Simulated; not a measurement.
# Ag2Fe2S4, PBE: a self-consistent calculation at fixed positions

Program: an electronic-structure code (development build), plane waves with its own PAW datasets. The cell matches entry 9004979 of the Crystallography Open Database, at 1.031 times its volume per atom.

## Input

Lengths are in Å, energies in eV and positions fractional. Keys for the starting density, mixing and convergence are left out.

```yaml
crystal:
  lattice:
    - [-2.74660349, 2.74660349, 5.47992128]
    - [2.74660349, -2.74660349, 5.47992128]
    - [2.74660349, 2.74660349, -5.47992128]
  atoms:
    - { symbol: Ag, position: [0.0, 0.0, 0.0] }
    - { symbol: Ag, position: [0.75, 0.25, 0.5] }
    - { symbol: Fe, position: [0.5, 0.5, 0.0] }
    - { symbol: Fe, position: [0.25, 0.75, 0.5] }
    - { symbol: S, position: [0.375, 0.4107, 0.5357] }
    - { symbol: S, position: [0.5893, 0.125, 0.9643] }
    - { symbol: S, position: [0.875, 0.8393, 0.4643] }
    - { symbol: S, position: [0.1607, 0.625, 0.0357] }
kpoints:
  mp_grid: { grid: [4, 4, 5], shift: [0.5, 0.5, 0.0] }
magnetization:
  spin_polarized: false
scf:
  occupations: { method: fermi_dirac }
  lower_state_search: "off"
hamiltonian:
  pseudopotentials: { kind: paw }
  xc: pbe
basis:
  ecutwfc: 420
```

## Result

- Free energy: -27750.9482 eV per cell, -3468.8685 eV per atom (its zero depends on the PAW datasets)
- Energy extrapolated to zero smearing: -27750.8008 eV per cell
- Valence electrons: 94
- k-points at the start of the run: 26
- Spin: not polarised

Electrons near each atom are the smooth valence density's integral over a sphere (radii in Å: Ag 1.40, Fe 1.40, S 1.32). The spheres may overlap, only waves up to 11 Å⁻¹ are summed, and the values aren't ionic charges.

| Atom | Electrons |
|---|---|
| Ag 1 | 18.09 |
| Ag 2 | 18.09 |
| Fe 3 | 15.77 |
| Fe 4 | 15.77 |
| S 5 | 5.40 |
| S 6 | 5.40 |
| S 7 | 5.40 |
| S 8 | 5.40 |

Long-wave Fourier components of the smooth valence density, as its integral over the cell times exp(-iG·r), in electrons:

| h k l | d, Å | Re | Im |
|---|---|---|---|
| 0 1 0 | 4.911 | 0.81 | -0.81 |
| 0 1 -1 | 4.911 | 0.81 | 0.81 |
| 1 0 0 | 4.911 | 0.81 | 0.81 |
| 1 0 -1 | 4.911 | 0.81 | -0.81 |
| 0 2 -1 | 3.169 | 49.6 | -11.0 |
| 1 1 0 | 3.169 | 49.6 | 11.0 |
| 1 1 -2 | 3.169 | 49.6 | 11.0 |
| 2 0 -1 | 3.169 | 49.6 | -11.0 |
| 1 2 -2 | 3.042 | 2.13 | -2.13 |
| 1 2 -1 | 3.042 | 2.13 | 2.13 |
| 2 1 -2 | 3.042 | 2.13 | 2.13 |
| 2 1 -1 | 3.042 | 2.13 | -2.13 |
| 1 -1 1 | 2.747 | 36.9 | 0.00 |
| 1 -1 -1 | 2.747 | 36.9 | 0.00 |

This state isn't known to be the ground state.
